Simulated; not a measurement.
# EuCo2Al9, r2SCAN: a self-consistent calculation at fixed positions

Program: an electronic-structure code (development build), plane waves with its own PAW datasets. The cell is strained, with displaced atoms. It was generated, and needn't be a real material.

## Input

Lengths are in Å, energies in eV and positions fractional. Keys for the starting density, mixing and convergence are left out.

```yaml
crystal:
  lattice:
    - [7.878496, -0.06613, 0.012973]
    - [-3.996518, 6.867257, 0.000784]
    - [0.006429, 0.00416, 3.969938]
  atoms:
    - { symbol: Eu, position: [0.013079, 0.002364, 0.994016] }
    - { symbol: Co, position: [0.337755, 0.69645, 0.013879] }
    - { symbol: Co, position: [0.692462, 0.355093, 0.017596] }
    - { symbol: Al, position: [0.509486, 0.031174, 0.013555] }
    - { symbol: Al, position: [0.49103, 0.508067, 0.997885] }
    - { symbol: Al, position: [0.001746, 0.494104, 0.974069] }
    - { symbol: Al, position: [0.221248, 0.427407, 0.52698] }
    - { symbol: Al, position: [0.789722, 0.206036, 0.432269] }
    - { symbol: Al, position: [0.590324, 0.795041, 0.539344] }
    - { symbol: Al, position: [0.804094, 0.585748, 0.451904] }
    - { symbol: Al, position: [0.209336, 0.820446, 0.518699] }
    - { symbol: Al, position: [0.438251, 0.243381, 0.432927] }
kpoints:
  mp_grid: { grid: [3, 3, 5], shift: [0.5, 0.0, 0.0] }
magnetization:
  spin_polarized: false
scf:
  occupations: { method: fermi_dirac, width: 0.0198 }
  lower_state_search: standard
hamiltonian:
  pseudopotentials: { kind: paw }
  xc: r2scan
basis:
  ecutwfc: 500
```

## Result

- Free energy: -23902.4436 eV per cell, -1991.8703 eV per atom (its zero depends on the PAW datasets)
- Energy extrapolated to zero smearing: -23902.4343 eV per cell
- Valence electrons: 78
- k-points at the start of the run: 23
- Spin: not polarised

Electrons near each atom are the smooth valence density's integral over a sphere (radii in Å: Eu 1.40, Co 1.39, Al 1.40). The spheres may overlap, only waves up to 11 Å⁻¹ are summed, and the values aren't ionic charges.

| Atom | Electrons |
|---|---|
| Eu 1 | 14.67 |
| Co 2 | 17.06 |
| Co 3 | 17.38 |
| Al 4 | 2.43 |
| Al 5 | 2.30 |
| Al 6 | 2.53 |
| Al 7 | 2.10 |
| Al 8 | 2.15 |
| Al 9 | 2.06 |
| Al 10 | 2.16 |
| Al 11 | 2.07 |
| Al 12 | 2.21 |

Long-wave Fourier components of the smooth valence density, as its integral over the cell times exp(-iG·r), in electrons:

| h k l | d, Å | Re | Im |
|---|---|---|---|
| 1 -1 0 | 6.875 | -7.14 | -2.53 |
| 0 1 0 | 6.833 | -4.22 | 1.82 |
| 1 0 0 | 6.776 | -3.21 | 0.38 |
| 1 -2 0 | 3.973 | 37.2 | 5.15 |
| 0 0 1 | 3.970 | 36.9 | -3.05 |
| 2 -1 0 | 3.939 | 37.5 | -2.97 |
| 1 1 0 | 3.915 | 37.5 | -7.81 |
| 1 -1 1 | 3.441 | -6.51 | 0.39 |
| 2 -2 0 | 3.438 | 1.93 | -2.17 |
| 0 1 1 | 3.436 | -3.27 | 3.30 |
| 1 -1 -1 | 3.435 | -4.37 | -3.73 |
| 1 0 1 | 3.431 | -0.50 | 2.01 |
| 0 1 -1 | 3.429 | -1.48 | 0.14 |
| 1 0 -1 | 3.420 | -2.58 | -1.57 |

This state isn't known to be the ground state.
